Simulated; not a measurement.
# Cl8Na2Tb3, PBE: a self-consistent calculation at fixed positions

Program: an electronic-structure code (development build), plane waves with its own PAW datasets. The cell is a known structure type with other elements put in, at an estimated volume. It was generated, and needn't be a real material.

## Input

Lengths are in Å, energies in eV and positions fractional. Keys for the starting density, mixing and convergence are left out.

```yaml
crystal:
  lattice:
    - [3.859502, 6.684854, 0.0]
    - [-3.859502, 6.684854, 0.0]
    - [0.0, -4.456569, 6.826426]
  atoms:
    - { symbol: Cl, position: [0.10064, 0.57897, 0.78025] }
    - { symbol: Cl, position: [0.10064, 0.10064, 0.78025] }
    - { symbol: Cl, position: [0.57897, 0.10064, 0.78025] }
    - { symbol: Cl, position: [0.89936, 0.42103, 0.21975] }
    - { symbol: Cl, position: [0.42103, 0.89936, 0.21975] }
    - { symbol: Cl, position: [0.89936, 0.89936, 0.21975] }
    - { symbol: Na, position: [0.15772, 0.15772, 0.47316] }
    - { symbol: Na, position: [0.84228, 0.84228, 0.52684] }
    - { symbol: Cl, position: [0.40525, 0.40525, 0.21575] }
    - { symbol: Cl, position: [0.59475, 0.59475, 0.78425] }
    - { symbol: Tb, position: [0.5, 0.5, 0.0] }
    - { symbol: Tb, position: [0.0, 0.5, 0.0] }
    - { symbol: Tb, position: [0.5, 0.0, 0.0] }
kpoints:
  mp_grid: { grid: [3, 3, 3], shift: [0.0, 0.0, 0.0] }
magnetization:
  spin_polarized: false
scf:
  occupations: { method: cold, width: 0.2265 }
  lower_state_search: "off"
hamiltonian:
  pseudopotentials: { kind: paw }
  xc: pbe
basis:
  ecutwfc: 420
```

## Result

- Free energy: -41450.2227 eV per cell, -3188.4787 eV per atom (its zero depends on the PAW datasets)
- Energy extrapolated to zero smearing: -41449.9459 eV per cell
- Valence electrons: 131
- k-points at the start of the run: 6
- Spin: not polarised

Electrons near each atom are the smooth valence density's integral over a sphere (radii in Å: Cl 1.28, Na 1.40, Tb 1.40). The spheres may overlap, only waves up to 11 Å⁻¹ are summed, and the values aren't ionic charges.

| Atom | Electrons |
|---|---|
| Cl 1 | 6.30 |
| Cl 2 | 6.30 |
| Cl 3 | 6.30 |
| Cl 4 | 6.30 |
| Cl 5 | 6.30 |
| Cl 6 | 6.30 |
| Na 7 | 8.16 |
| Na 8 | 8.16 |
| Cl 9 | 6.32 |
| Cl 10 | 6.32 |
| Tb 11 | 17.06 |
| Tb 12 | 17.06 |
| Tb 13 | 17.06 |

Long-wave Fourier components of the smooth valence density, as its integral over the cell times exp(-iG·r), in electrons:

| h k l | d, Å | Re | Im |
|---|---|---|---|
| 0 0 1 | 6.826 | 44.1 | 0.00 |
| 1 1 -1 | 6.355 | -8.81 | 0.00 |
| 0 1 0 | 6.355 | -8.81 | 0.00 |
| 1 0 0 | 6.355 | -8.81 | 0.00 |
| 1 1 0 | 5.598 | -24.5 | 0.00 |
| 0 1 -1 | 5.598 | -24.5 | 0.00 |
| 1 0 -1 | 5.598 | -24.5 | 0.00 |
| 0 1 1 | 4.065 | -23.0 | 0.00 |
| 1 0 1 | 4.065 | -23.0 | 0.00 |
| 1 1 -2 | 4.065 | -23.0 | 0.00 |
| 1 2 -1 | 3.860 | 0.94 | 0.00 |
| 2 1 -1 | 3.860 | 0.94 | 0.00 |
| 1 -1 0 | 3.860 | 0.94 | 0.00 |
| 1 1 1 | 3.492 | -9.35 | 0.00 |

This state isn't known to be the ground state.
